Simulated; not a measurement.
# O6Ho2H6, r2SCAN: a self-consistent calculation at fixed positions

Program: an electronic-structure code (development build), plane waves with its own PAW datasets. The cell is a slab in vacuum. It was generated, and needn't be a real material.

## Input

Lengths are in Å, energies in eV and positions fractional. Keys for the starting density, mixing and convergence are left out.

```yaml
crystal:
  lattice:
    - [3.701559, 0.0, 0.0]
    - [-0.08271, -6.275871, 0.0]
    - [0.0, 0.0, 21.53057427]
  atoms:
    - { symbol: O, position: [0.268672, 0.760578, 0.45091335] }
    - { symbol: O, position: [0.753162, 0.116857, 0.47521743] }
    - { symbol: O, position: [0.25868, 0.356202, 0.39478743] }
    - { symbol: O, position: [0.76347, 0.745138, 0.5483839] }
    - { symbol: O, position: [0.263055, 0.395141, 0.52634972] }
    - { symbol: O, position: [0.766254, 0.156058, 0.60521257] }
    - { symbol: Ho, position: [0.269262, 0.008998, 0.54271864] }
    - { symbol: Ho, position: [0.764488, 0.506547, 0.4586823] }
    - { symbol: H, position: [0.258389, 0.792535, 0.40704761] }
    - { symbol: H, position: [0.757401, 0.000787, 0.44193545] }
    - { symbol: H, position: [0.257029, 0.213849, 0.40899649] }
    - { symbol: H, position: [0.766165, 0.719342, 0.59243026] }
    - { symbol: H, position: [0.260832, 0.510805, 0.5560451] }
    - { symbol: H, position: [0.76605, 0.30372, 0.58933163] }
kpoints:
  mp_grid: { grid: [5, 3, 1], shift: [0.0, 0.0, 0.0] }
magnetization:
  spin_polarized: false
scf:
  occupations: { method: gaussian, width: 0.0714 }
  lower_state_search: standard
hamiltonian:
  pseudopotentials: { kind: paw }
  xc: r2scan
efield:
  axis: 3
  dipole_correction: true
  amplitude: -0.085
basis:
  ecutwfc: 500
```

## Result

- Free energy: -26171.9117 eV per cell, -1869.4223 eV per atom (its zero depends on the PAW datasets)
- Energy extrapolated to zero smearing: -26171.8285 eV per cell
- Valence electrons: 84
- k-points at the start of the run: 8
- Spin: not polarised

Electrons near each atom are the smooth valence density's integral over a sphere (radii in Å: O 0.95, Ho 1.40, H 0.66). The spheres may overlap, only waves up to 11 Å⁻¹ are summed, and the values aren't ionic charges.

| Atom | Electrons |
|---|---|
| O 1 | 5.87 |
| O 2 | 5.81 |
| O 3 | 5.82 |
| O 4 | 5.87 |
| O 5 | 5.87 |
| O 6 | 5.79 |
| Ho 7 | 18.69 |
| Ho 8 | 18.69 |
| H 9 | 1.06 |
| H 10 | 0.93 |
| H 11 | 1.13 |
| H 12 | 1.07 |
| H 13 | 1.06 |
| H 14 | 1.01 |

Long-wave Fourier components of the smooth valence density, as its integral over the cell times exp(-iG·r), in electrons:

| h k l | d, Å | Re | Im |
|---|---|---|---|
| 0 0 1 | 21.531 | -77.8 | 0.20 |
| 0 0 2 | 10.765 | 61.3 | -0.36 |
| 0 0 3 | 7.177 | -39.6 | 0.46 |
| 0 1 0 | 6.276 | -0.50 | -5.87 |
| 0 1 1 | 6.025 | 1.05 | 15.3 |
| 0 1 -1 | 6.025 | -0.14 | -7.01 |
| 0 1 2 | 5.422 | -1.40 | -19.7 |
| 0 1 -2 | 5.422 | 0.70 | 19.6 |
| 0 0 4 | 5.383 | 18.7 | -0.47 |
| 0 1 3 | 4.724 | 1.57 | 19.6 |
| 0 1 -3 | 4.724 | -1.05 | -27.8 |
| 0 0 5 | 4.306 | -2.72 | 0.41 |
| 0 1 4 | 4.086 | -1.61 | -17.7 |
| 0 1 -4 | 4.086 | 1.09 | 29.4 |

This state isn't known to be the ground state.
